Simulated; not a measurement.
# Na2MgC2O6, a composed functional +U: a self-consistent calculation at fixed positions

Program: an electronic-structure code (development build), plane waves with its own PAW datasets. The cell is strained, with displaced atoms. It was generated, and needn't be a real material.

## Input

Lengths are in Å, energies in eV and positions fractional. Keys for the starting density, mixing and convergence are left out.

```yaml
crystal:
  lattice:
    - [2.394666, 4.396754, -0.064566]
    - [-2.561436, 4.493038, -0.092175]
    - [0.086146, -3.063416, 5.617697]
  atoms:
    - { symbol: Na, position: [0.216045, 0.19582, 0.598746] }
    - { symbol: Na, position: [0.81752, 0.778226, 0.363574] }
    - { symbol: Mg, position: [0.024104, 0.967987, 0.979854] }
    - { symbol: C, position: [0.61074, 0.575815, 0.777106] }
    - { symbol: C, position: [0.438908, 0.392406, 0.238908] }
    - { symbol: O, position: [0.78549, 0.31911, 0.760636] }
    - { symbol: O, position: [0.648143, 0.813153, 0.754426] }
    - { symbol: O, position: [0.298236, 0.688226, 0.778753] }
    - { symbol: O, position: [0.173681, 0.717943, 0.24897] }
    - { symbol: O, position: [0.294867, 0.195025, 0.218715] }
    - { symbol: O, position: [0.704004, 0.326714, 0.217785] }
kpoints:
  mp_grid: { grid: [5, 4, 3], shift: [0.0, 0.0, 0.0] }
magnetization:
  spin_polarized: false
scf:
  occupations: { method: cold, width: 0.0283 }
  lower_state_search: "off"
hamiltonian:
  pseudopotentials: { kind: paw }
  xc:
    exchange: { pbe: { weight: 1.0, kappa: 1.241, mu: 0.1877 } }
    correlation: lda
  hubbard:
    projectors: all-electron-ortho-atomic
    sites: [{ species: C, l: p, u_eff: 1.09 }]
basis:
  ecutwfc: 420
```

## Result

- Free energy: -8879.5772 eV per cell, -807.2343 eV per atom (its zero depends on the PAW datasets)
- Energy extrapolated to zero smearing: -8879.5772 eV per cell
- Valence electrons: 72
- k-points at the start of the run: 31
- Spin: not polarised

Electrons near each atom are the smooth valence density's integral over a sphere (radii in Å: Na 1.40, Mg 1.40, C 1.06, O 0.95). The spheres may overlap, only waves up to 11 Å⁻¹ are summed, and the values aren't ionic charges.

| Atom | Electrons |
|---|---|
| Na 1 | 8.33 |
| Na 2 | 8.47 |
| Mg 3 | 9.65 |
| C 4 | 6.07 |
| C 5 | 4.99 |
| O 6 | 6.24 |
| O 7 | 5.87 |
| O 8 | 5.98 |
| O 9 | 5.77 |
| O 10 | 5.79 |
| O 11 | 6.03 |

Eigenvalues of the Hubbard occupation matrices (for one spin):

- C 4 2p: 0.41 0.41 0.43
- C 5 2p: 0.40 0.41 0.41

Long-wave Fourier components of the smooth valence density, as the integral over the cell of the density times exp(-iG·r), in electrons:

| h k l | d, Å | Re | Im |
|---|---|---|---|
| 0 0 1 | 5.563 | 1.45 | -0.20 |
| 1 1 -1 | 4.329 | 2.27 | -1.75 |
| 0 1 0 | 4.225 | 3.38 | 2.22 |
| 1 0 0 | 4.117 | 3.97 | -1.58 |
| 0 1 -1 | 3.933 | 6.15 | 0.65 |
| 1 1 0 | 3.864 | 5.74 | -1.44 |
| 1 0 -1 | 3.805 | 5.11 | 3.03 |
| 1 1 -2 | 3.095 | 3.71 | -3.33 |
| 0 1 1 | 2.987 | 1.87 | 1.95 |
| 1 0 1 | 2.968 | 1.62 | -2.64 |
| 0 0 2 | 2.781 | -20.7 | 1.35 |
| 0 1 -2 | 2.693 | 29.4 | -1.98 |
| 1 0 -2 | 2.637 | 23.2 | -7.34 |
| 1 1 1 | 2.624 | 27.7 | 1.95 |

This state isn't known to be the ground state.
